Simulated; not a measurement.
# Cd2Rh4O8, a composed functional: a self-consistent calculation at fixed positions

Program: an electronic-structure code (development build), plane waves with its own PAW datasets. The cell is strained, with displaced atoms. It was generated, and needn't be a real material.

## Input

Lengths are in Å, energies in eV and positions fractional. Keys for the starting density, mixing and convergence are left out.

```yaml
crystal:
  lattice:
    - [-0.019369, 4.364962, 4.353717]
    - [4.319817, 0.021025, 4.313324]
    - [4.390808, 4.39556, -0.049967]
  atoms:
    - { symbol: Cd, position: [0.990926, 0.982651, 0.00938] }
    - { symbol: Cd, position: [0.242496, 0.28026, 0.241779] }
    - { symbol: Rh, position: [0.642723, 0.622418, 0.628824] }
    - { symbol: Rh, position: [0.082582, 0.660738, 0.629777] }
    - { symbol: Rh, position: [0.65055, 0.595999, 0.111051] }
    - { symbol: Rh, position: [0.598858, 0.140277, 0.613326] }
    - { symbol: O, position: [0.398122, 0.374947, 0.369254] }
    - { symbol: O, position: [0.416883, 0.900871, 0.846185] }
    - { symbol: O, position: [0.401563, 0.372142, 0.817955] }
    - { symbol: O, position: [0.871571, 0.414222, 0.888272] }
    - { symbol: O, position: [0.847914, 0.378414, 0.370279] }
    - { symbol: O, position: [0.867442, 0.857552, 0.867658] }
    - { symbol: O, position: [0.397623, 0.82362, 0.383792] }
    - { symbol: O, position: [0.883152, 0.821656, 0.409971] }
kpoints:
  mp_grid: { grid: [4, 4, 4], shift: [0.5, 0.5, 0.0] }
magnetization:
  spin_polarized: false
scf:
  occupations: { method: fermi_dirac }
  lower_state_search: "off"
hamiltonian:
  pseudopotentials: { kind: paw }
  xc:
    exchange: { pbe: { weight: 1.0, kappa: 1.182, mu: 0.2714 } }
    correlation: lda
basis:
  ecutwfc: 420
```

## Result

- Free energy: -47337.2156 eV per cell, -3381.2297 eV per atom (its zero depends on the PAW datasets)
- Energy extrapolated to zero smearing: -47337.1999 eV per cell
- Valence electrons: 156
- k-points at the start of the run: 32
- Spin: not polarised

Electrons near each atom are the smooth valence density's integral over a sphere (radii in Å: Cd 1.40, Rh 1.40, O 0.95). The spheres may overlap, only waves up to 11 Å⁻¹ are summed, and the values aren't ionic charges.

| Atom | Electrons |
|---|---|
| Cd 1 | 19.07 |
| Cd 2 | 19.18 |
| Rh 3 | 16.42 |
| Rh 4 | 16.80 |
| Rh 5 | 16.90 |
| Rh 6 | 16.87 |
| O 7 | 5.80 |
| O 8 | 5.77 |
| O 9 | 5.73 |
| O 10 | 5.88 |
| O 11 | 5.75 |
| O 12 | 5.81 |
| O 13 | 5.64 |
| O 14 | 5.87 |

Long-wave Fourier components of the smooth valence density, as its integral over the cell times exp(-iG·r), in electrons:

| h k l | d, Å | Re | Im |
|---|---|---|---|
| 0 0 1 | 5.098 | -4.44 | 5.15 |
| 1 0 0 | 5.051 | -1.88 | 11.3 |
| 1 1 1 | 5.021 | -2.79 | -9.77 |
| 0 1 0 | 4.988 | -10.1 | 6.88 |
| 1 0 1 | 4.370 | 0.89 | -1.31 |
| 0 1 1 | 4.364 | -5.49 | 3.72 |
| 1 1 0 | 4.358 | -4.89 | 5.28 |
| 1 0 -1 | 3.116 | 29.2 | 3.16 |
| 1 1 2 | 3.106 | 28.0 | -1.64 |
| 0 1 -1 | 3.089 | 27.8 | -5.34 |
| 2 1 1 | 3.083 | 28.3 | 3.41 |
| 1 -1 0 | 3.070 | 28.1 | -13.5 |
| 1 2 1 | 3.052 | 26.2 | 1.81 |
| 0 1 2 | 2.656 | 25.4 | 25.4 |

This state isn't known to be the ground state.
